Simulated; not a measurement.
# Cl4Sc4, PBE: a self-consistent calculation at fixed positions

Program: an electronic-structure code (development build), plane waves with its own PAW datasets. The cell is strained, with displaced atoms. It was generated, and needn't be a real material.

## Input

Lengths are in Å, energies in eV and positions fractional. Keys for the starting density, mixing and convergence are left out.

```yaml
crystal:
  lattice:
    - [5.114863, 2.884542, 0.028537]
    - [-1.755497, 2.972084, 0.005118]
    - [-1.700208, 1.037766, 8.859378]
  atoms:
    - { symbol: Cl, position: [0.193808, 0.408432, 0.192745] }
    - { symbol: Cl, position: [0.694868, 0.906153, 0.176605] }
    - { symbol: Cl, position: [0.326787, 0.061614, 0.832524] }
    - { symbol: Cl, position: [0.793338, 0.593663, 0.816452] }
    - { symbol: Sc, position: [0.117163, 0.686535, 0.641398] }
    - { symbol: Sc, position: [0.610713, 0.211541, 0.641617] }
    - { symbol: Sc, position: [0.390776, 0.826391, 0.363666] }
    - { symbol: Sc, position: [0.884887, 0.304237, 0.348267] }
kpoints:
  mp_grid: { grid: [3, 5, 2], shift: [0.5, 0.0, 0.0] }
magnetization:
  spin_polarized: false
scf:
  occupations: { method: fermi_dirac }
  lower_state_search: "off"
hamiltonian:
  pseudopotentials: { kind: paw }
  xc: pbe
basis:
  ecutwfc: 420
```

## Result

- Free energy: -12872.2203 eV per cell, -1609.0275 eV per atom (its zero depends on the PAW datasets)
- Energy extrapolated to zero smearing: -12872.0413 eV per cell
- Valence electrons: 72
- k-points at the start of the run: 16
- Spin: not polarised

Electrons near each atom are the smooth valence density's integral over a sphere (radii in Å: Cl 1.28, Sc 1.40). The spheres may overlap, only waves up to 11 Å⁻¹ are summed, and the values aren't ionic charges.

| Atom | Electrons |
|---|---|
| Cl 1 | 6.34 |
| Cl 2 | 6.31 |
| Cl 3 | 6.28 |
| Cl 4 | 6.31 |
| Sc 5 | 9.50 |
| Sc 6 | 9.63 |
| Sc 7 | 9.61 |
| Sc 8 | 9.65 |

Long-wave Fourier components of the smooth valence density, as its integral over the cell times exp(-iG·r), in electrons:

| h k l | d, Å | Re | Im |
|---|---|---|---|
| 0 0 1 | 8.861 | -14.4 | -0.49 |
| 1 0 0 | 5.841 | -1.60 | 0.43 |
| 1 0 -1 | 5.119 | 0.03 | 2.10 |
| 1 0 1 | 4.667 | -0.08 | -0.73 |
| 0 0 2 | 4.431 | -19.7 | 0.62 |
| 1 0 -2 | 3.714 | -1.55 | -0.28 |
| 0 1 1 | 3.389 | -0.49 | -0.64 |
| 0 1 0 | 3.385 | 0.22 | 0.04 |
| 1 0 2 | 3.371 | -0.35 | -1.94 |
| 0 1 2 | 2.984 | 0.98 | 2.91 |
| 1 -1 -1 | 2.982 | -6.91 | 0.54 |
| 0 1 -1 | 2.976 | 1.62 | 1.18 |
| 0 0 3 | 2.954 | 9.04 | 1.73 |
| 1 -1 0 | 2.929 | -19.3 | -0.84 |

This state isn't known to be the ground state.
